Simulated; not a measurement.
# Bi2O4Br2Sr2, PBE: a self-consistent calculation at fixed positions

Program: an electronic-structure code (development build), plane waves with its own PAW datasets. The cell is strained, with displaced atoms. It was generated, and needn't be a real material.

## Input

Lengths are in Å, energies in eV and positions fractional. Keys for the starting density, mixing and convergence are left out.

```yaml
crystal:
  lattice:
    - [5.828826, -0.020182, 0.039133]
    - [2.936851, -6.54793, -0.024677]
    - [-0.038308, -0.038956, -5.68331]
  atoms:
    - { symbol: Bi, position: [0.08591, 0.86038, 0.777247] }
    - { symbol: Bi, position: [0.923391, 0.189138, 0.321445] }
    - { symbol: O, position: [0.265115, 0.985124, 0.965841] }
    - { symbol: O, position: [0.721007, 0.992978, 0.47372] }
    - { symbol: O, position: [0.754545, 0.964594, 0.98955] }
    - { symbol: O, position: [0.205832, 0.976122, 0.561272] }
    - { symbol: Br, position: [0.716295, 0.53135, 0.777634] }
    - { symbol: Br, position: [0.203926, 0.563715, 0.242421] }
    - { symbol: Sr, position: [0.362978, 0.206237, 0.718513] }
    - { symbol: Sr, position: [0.608515, 0.78231, 0.18854] }
kpoints:
  mp_grid: { grid: [4, 3, 3], shift: [0.5, 0.5, 0.5] }
magnetization:
  spin_polarized: false
scf:
  occupations: { method: methfessel_paxton, width: 0.0184 }
  lower_state_search: "off"
hamiltonian:
  pseudopotentials: { kind: paw }
  xc: pbe
basis:
  ecutwfc: 420
```

## Result

- Free energy: -39721.2380 eV per cell, -3972.1238 eV per atom (its zero depends on the PAW datasets)
- Energy extrapolated to zero smearing: -39721.2380 eV per cell
- Valence electrons: 88
- k-points at the start of the run: 18
- Spin: not polarised

Electrons near each atom are the smooth valence density's integral over a sphere (radii in Å: Bi 1.40, O 0.95, Br 1.40, Sr 1.40). The spheres may overlap, only waves up to 11 Å⁻¹ are summed, and the values aren't ionic charges.

| Atom | Electrons |
|---|---|
| Bi 1 | 13.59 |
| Bi 2 | 12.58 |
| O 3 | 5.76 |
| O 4 | 5.55 |
| O 5 | 5.63 |
| O 6 | 5.90 |
| Br 7 | 6.09 |
| Br 8 | 6.09 |
| Sr 9 | 8.11 |
| Sr 10 | 8.27 |

Long-wave Fourier components of the smooth valence density, as the integral over the cell of the density times exp(-iG·r), in electrons:

| h k l | d, Å | Re | Im |
|---|---|---|---|
| 0 1 0 | 6.537 | 28.3 | 4.71 |
| 0 0 1 | 5.683 | -0.07 | 4.14 |
| 1 1 0 | 5.337 | 8.05 | -4.77 |
| 1 0 0 | 5.309 | 10.3 | -1.23 |
| 0 1 1 | 4.318 | -5.32 | 16.1 |
| 0 1 -1 | 4.260 | 3.16 | 4.16 |
| 1 0 -1 | 3.915 | -16.6 | 0.19 |
| 1 1 -1 | 3.904 | -0.79 | -1.77 |
| 1 1 1 | 3.877 | -7.45 | 2.12 |
| 1 0 1 | 3.845 | 8.30 | -0.69 |
| 1 2 0 | 3.502 | 2.10 | 1.22 |
| 1 -1 0 | 3.479 | 5.19 | -0.27 |
| 0 2 0 | 3.269 | 6.84 | 2.87 |
| 1 -1 -1 | 2.992 | -29.0 | -8.41 |

This state isn't known to be the ground state.
